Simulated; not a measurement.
# TeSc, PBE0: a self-consistent calculation at fixed positions

Program: an electronic-structure code (development build), plane waves with its own PAW datasets. The cell is a known structure type with other elements put in, at an estimated volume, with no exact symmetry. It was generated, and needn't be a real material.

## Input

Lengths are in Å, energies in eV and positions fractional. Keys for the starting density, mixing and convergence are left out.

```yaml
crystal:
  lattice:
    - [-0.03476351, 2.81546575, 2.83762285]
    - [2.86714075, 0.02295938, 2.77989996]
    - [2.86792789, 2.75853001, 0.02217223]
  atoms:
    - { symbol: Te, position: [0.467368, 0.509966, 0.534279] }
    - { symbol: Sc, position: [0.979377, 0.110624, 0.972054] }
kpoints:
  mp_grid: { grid: [3, 3, 3], shift: [0, 0, 0] }
magnetization:
  spin_polarized: false
scf:
  occupations: { method: fermi_dirac }
hamiltonian:
  pseudopotentials: { kind: paw }
  xc: pbe0
basis:
  ecutwfc: 420
```

## Result

The hybrid ran on the mesh above. Its free energy and density were then corrected to a 5×6×6 mesh, by adding the change that a PBE run showed between the two meshes.

- Free energy: -9121.2815 eV per cell, -4560.6408 eV per atom (its zero depends on the PAW datasets)
- Valence electrons: 27
- k-points at the start of the run: 14
- Spin: not polarised

Electrons near each atom are the smooth valence density's integral over a sphere (radii in Å: Te 1.40, Sc 1.40). The spheres may overlap, only waves up to 11 Å⁻¹ are summed, and the values aren't ionic charges.

| Atom | Electrons |
|---|---|
| Te 1 | 14.48 |
| Sc 2 | 9.75 |

Long-wave Fourier components of the smooth valence density, as its integral over the cell times exp(-iG·r), in electrons:

| h k l | d, Å | Re | Im |
|---|---|---|---|
| 1 0 0 | 3.312 | -3.26 | -1.21 |
| 1 1 1 | 3.259 | -3.87 | -1.86 |
| 0 0 1 | 3.223 | -3.23 | 3.35 |
| 0 1 0 | 3.222 | -4.87 | -3.72 |
| 0 1 1 | 2.885 | 14.0 | -5.53 |
| 1 1 0 | 2.797 | 13.7 | -1.94 |
| 1 0 1 | 2.775 | 14.3 | 1.68 |
| 1 0 -1 | 2.020 | 9.62 | 2.29 |
| 1 -1 0 | 2.011 | 8.63 | 4.63 |
| 2 1 1 | 1.998 | 9.78 | -0.24 |
| 1 2 1 | 1.996 | 7.82 | -4.40 |
| 1 1 2 | 1.988 | 9.63 | -2.55 |
| 0 1 -1 | 1.942 | 8.18 | -2.09 |
| 1 -1 -1 | 1.745 | -1.66 | -0.29 |

This state isn't known to be the ground state.
